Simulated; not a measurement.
# RbCd4As3, PBE: a self-consistent calculation at fixed positions

Program: an electronic-structure code (development build), plane waves with its own PAW datasets. The cell is strained, with displaced atoms. It was generated, and needn't be a real material.

## Input

Lengths are in Å, energies in eV and positions fractional. Keys for the starting density, mixing and convergence are left out.

```yaml
crystal:
  lattice:
    - [4.52213, 0.00151, -0.015584]
    - [-2.259757, 3.877634, 0.019406]
    - [-2.303515, 1.328948, 12.470364]
  atoms:
    - { symbol: Rb, position: [0.465296, 0.440983, 0.501541] }
    - { symbol: Cd, position: [0.005834, 0.894589, 0.265312] }
    - { symbol: Cd, position: [0.947099, 0.171429, 0.744693] }
    - { symbol: Cd, position: [0.312849, 0.73205, 0.9172] }
    - { symbol: Cd, position: [0.693815, 0.248534, 0.093229] }
    - { symbol: As, position: [0.205466, 0.725947, 0.686414] }
    - { symbol: As, position: [0.752587, 0.238168, 0.309839] }
    - { symbol: As, position: [0.029062, 0.030352, 0.004087] }
kpoints:
  mp_grid: { grid: [5, 5, 2], shift: [0.0, 0.0, 0.5] }
magnetization:
  spin_polarized: false
scf:
  occupations: { method: fermi_dirac }
  lower_state_search: "off"
hamiltonian:
  pseudopotentials: { kind: paw }
  xc: pbe
basis:
  ecutwfc: 420
```

## Result

- Free energy: -50854.0297 eV per cell, -6356.7537 eV per atom (its zero depends on the PAW datasets)
- Energy extrapolated to zero smearing: -50854.0133 eV per cell
- Valence electrons: 134
- k-points at the start of the run: 25
- Spin: not polarised

Electrons near each atom are the smooth valence density's integral over a sphere (radii in Å: Rb 1.40, Cd 1.40, As 1.40). The spheres may overlap, only waves up to 11 Å⁻¹ are summed, and the values aren't ionic charges.

| Atom | Electrons |
|---|---|
| Rb 1 | 7.47 |
| Cd 2 | 18.79 |
| Cd 3 | 18.90 |
| Cd 4 | 18.66 |
| Cd 5 | 18.72 |
| As 6 | 14.24 |
| As 7 | 14.11 |
| As 8 | 14.04 |

Long-wave Fourier components of the smooth valence density, as its integral over the cell times exp(-iG·r), in electrons:

| h k l | d, Å | Re | Im |
|---|---|---|---|
| 0 0 1 | 12.458 | 25.6 | -1.42 |
| 0 0 2 | 6.229 | -18.2 | -0.12 |
| 0 0 3 | 4.153 | 31.8 | -0.27 |
| 1 -1 -1 | 3.888 | 19.4 | 11.8 |
| 1 0 0 | 3.885 | 28.3 | 1.84 |
| 0 1 0 | 3.855 | 23.3 | -8.46 |
| 1 0 -1 | 3.827 | -26.7 | -2.91 |
| 1 -1 0 | 3.816 | -19.8 | 6.41 |
| 0 1 1 | 3.802 | -0.62 | -8.97 |
| 1 -1 -2 | 3.615 | 16.4 | -7.36 |
| 1 0 1 | 3.601 | 33.1 | 0.34 |
| 0 1 -1 | 3.575 | 27.4 | 7.73 |
| 1 0 -2 | 3.467 | -38.8 | -8.62 |
| 0 1 2 | 3.451 | -25.6 | 3.71 |

This state isn't known to be the ground state.
